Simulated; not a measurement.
# La4CuLiO8, r2SCAN: a self-consistent calculation at fixed positions

Program: an electronic-structure code (development build), plane waves with its own PAW datasets. The cell is strained, with displaced atoms. It was generated, and needn't be a real material.

## Input

Lengths are in Å, energies in eV and positions fractional. Keys for the starting density, mixing and convergence are left out.

```yaml
crystal:
  lattice:
    - [-5.20651, 0.016805, 0.06359]
    - [0.016803, -5.117993, -0.081492]
    - [-0.088038, 2.661066, 6.524622]
  atoms:
    - { symbol: La, position: [0.004755, 0.364356, 0.729617] }
    - { symbol: La, position: [0.009696, 0.649434, 0.275909] }
    - { symbol: La, position: [0.493487, 0.870591, 0.728256] }
    - { symbol: La, position: [0.48962, 0.136532, 0.263939] }
    - { symbol: Cu, position: [0.996937, 0.001092, 0.998798] }
    - { symbol: Li, position: [0.499324, 0.490686, 0.993111] }
    - { symbol: O, position: [0.748798, 0.770817, 0.002461] }
    - { symbol: O, position: [0.245022, 0.225846, 0.998005] }
    - { symbol: O, position: [0.751515, 0.22395, 0.994932] }
    - { symbol: O, position: [0.250477, 0.75684, 0.989533] }
    - { symbol: O, position: [0.995466, 0.178395, 0.356806] }
    - { symbol: O, position: [0.003968, 0.817125, 0.626883] }
    - { symbol: O, position: [0.499977, 0.673632, 0.360295] }
    - { symbol: O, position: [0.504955, 0.304366, 0.632936] }
kpoints:
  mp_grid: { grid: [4, 4, 3], shift: [0.5, 0.5, 0.5] }
magnetization:
  spin_polarized: false
scf:
  occupations: { method: fermi_dirac }
  lower_state_search: "off"
hamiltonian:
  pseudopotentials: { kind: paw }
  xc: r2scan
basis:
  ecutwfc: 500
```

## Result

- Free energy: -36464.3541 eV per cell, -2604.5967 eV per atom (its zero depends on the PAW datasets)
- Energy extrapolated to zero smearing: -36464.3535 eV per cell
- Valence electrons: 114
- k-points at the start of the run: 24
- Spin: not polarised

Electrons near each atom are the smooth valence density's integral over a sphere (radii in Å: La 1.40, Cu 1.40, Li 1.40, O 0.95). The spheres may overlap, only waves up to 11 Å⁻¹ are summed, and the values aren't ionic charges.

| Atom | Electrons |
|---|---|
| La 1 | 8.23 |
| La 2 | 8.27 |
| La 3 | 8.31 |
| La 4 | 8.31 |
| Cu 5 | 20.95 |
| Li 6 | 4.23 |
| O 7 | 5.82 |
| O 8 | 5.87 |
| O 9 | 5.84 |
| O 10 | 5.82 |
| O 11 | 5.70 |
| O 12 | 5.71 |
| O 13 | 5.68 |
| O 14 | 5.68 |

Long-wave Fourier components of the smooth valence density, as the integral over the cell of the density times exp(-iG·r), in electrons:

| h k l | d, Å | Re | Im |
|---|---|---|---|
| 0 0 1 | 6.480 | 23.6 | 0.22 |
| 1 0 0 | 5.205 | 14.7 | -0.95 |
| 0 1 -1 | 4.811 | 16.5 | -0.82 |
| 0 1 0 | 4.708 | 17.9 | -0.23 |
| 1 0 1 | 4.107 | 13.7 | 0.21 |
| 1 0 -1 | 4.011 | 13.4 | 0.47 |
| 1 -1 1 | 3.559 | 12.3 | 0.05 |
| 1 1 -1 | 3.507 | 11.6 | 0.31 |
| 1 1 0 | 3.498 | 12.8 | 1.19 |
| 1 -1 0 | 3.486 | 11.9 | 0.16 |
| 0 1 -2 | 3.353 | 15.6 | 1.26 |
| 0 1 1 | 3.251 | 15.5 | -0.33 |
| 0 0 2 | 3.240 | 15.6 | 1.00 |
| 1 -1 2 | 2.849 | 10.9 | 0.54 |

This state isn't known to be the ground state.
